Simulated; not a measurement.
# Mg4Sb8, r2SCAN with spin-orbit coupling: a self-consistent calculation at fixed positions

Program: an electronic-structure code (development build), plane waves with its own PAW datasets. The cell is a known structure type with other elements put in, at an estimated volume. It was generated, and needn't be a real material.

## Input

Lengths are in Å, energies in eV and positions fractional. Keys for the starting density, mixing and convergence are left out.

```yaml
crystal:
  lattice:
    - [6.54644, 0.0, 0.0]
    - [0.0, 6.54644, 0.0]
    - [0.0, 0.0, 6.54644]
  atoms:
    - { symbol: Mg, position: [0.0, 0.0, 0.0] }
    - { symbol: Mg, position: [0.5, 0.0, 0.5] }
    - { symbol: Mg, position: [0.5, 0.5, 0.0] }
    - { symbol: Mg, position: [0.0, 0.5, 0.5] }
    - { symbol: Sb, position: [0.375, 0.375, 0.375] }
    - { symbol: Sb, position: [0.125, 0.625, 0.875] }
    - { symbol: Sb, position: [0.875, 0.125, 0.625] }
    - { symbol: Sb, position: [0.625, 0.875, 0.125] }
    - { symbol: Sb, position: [0.625, 0.625, 0.625] }
    - { symbol: Sb, position: [0.875, 0.375, 0.125] }
    - { symbol: Sb, position: [0.125, 0.875, 0.375] }
    - { symbol: Sb, position: [0.375, 0.125, 0.875] }
kpoints:
  mp_grid: { grid: [3, 3, 3], shift: [0.5, 0.5, 0.5] }
magnetization:
  noncollinear: true
  spin_orbit: true
scf:
  occupations: { method: fermi_dirac }
hamiltonian:
  pseudopotentials: { kind: paw_fr }
  xc: r2scan
basis:
  ecutwfc: 500
```

## Result

- Free energy: -59609.3388 eV per cell, -4967.4449 eV per atom (its zero depends on the PAW datasets)
- Energy extrapolated to zero smearing: -59609.2662 eV per cell
- Valence electrons: 160
- k-points at the start of the run: 4
- Spin: spinor wavefunctions, with every site's spin moment under 0.01 μB

Electrons near each atom are the smooth valence density's integral over a sphere (radii in Å: Mg 1.40, Sb 1.40). The spheres may overlap, only waves up to 11 Å⁻¹ are summed, and the values aren't ionic charges.

| Atom | Electrons |
|---|---|
| Mg 1 | 9.31 |
| Mg 2 | 9.31 |
| Mg 3 | 9.31 |
| Mg 4 | 9.31 |
| Sb 5 | 13.19 |
| Sb 6 | 13.19 |
| Sb 7 | 13.19 |
| Sb 8 | 13.19 |
| Sb 9 | 13.19 |
| Sb 10 | 13.19 |
| Sb 11 | 13.19 |
| Sb 12 | 13.19 |

Long-wave Fourier components of the smooth valence density, as its integral over the cell times exp(-iG·r), in electrons:

| h k l | d, Å | Re | Im |
|---|---|---|---|
| 1 1 1 | 3.780 | 1.62 | 0.00 |
| 1 1 -1 | 3.780 | 1.62 | 0.00 |
| 1 -1 1 | 3.780 | 1.62 | 0.00 |
| 1 -1 -1 | 3.780 | 1.62 | 0.00 |
| 0 0 2 | 3.273 | 29.5 | 0.00 |
| 0 2 0 | 3.273 | 29.5 | 0.00 |
| 2 0 0 | 3.273 | 29.5 | 0.00 |
| 0 2 1 | 2.928 | 49.2 | 0.00 |
| 0 2 -1 | 2.928 | -49.2 | 0.00 |
| 1 0 2 | 2.928 | 49.2 | 0.00 |
| 1 0 -2 | 2.928 | -49.2 | 0.00 |
| 2 1 0 | 2.928 | 49.2 | 0.00 |
| 2 -1 0 | 2.928 | -49.2 | 0.00 |
| 1 1 2 | 2.673 | -32.0 | 0.00 |

This state isn't known to be the ground state.
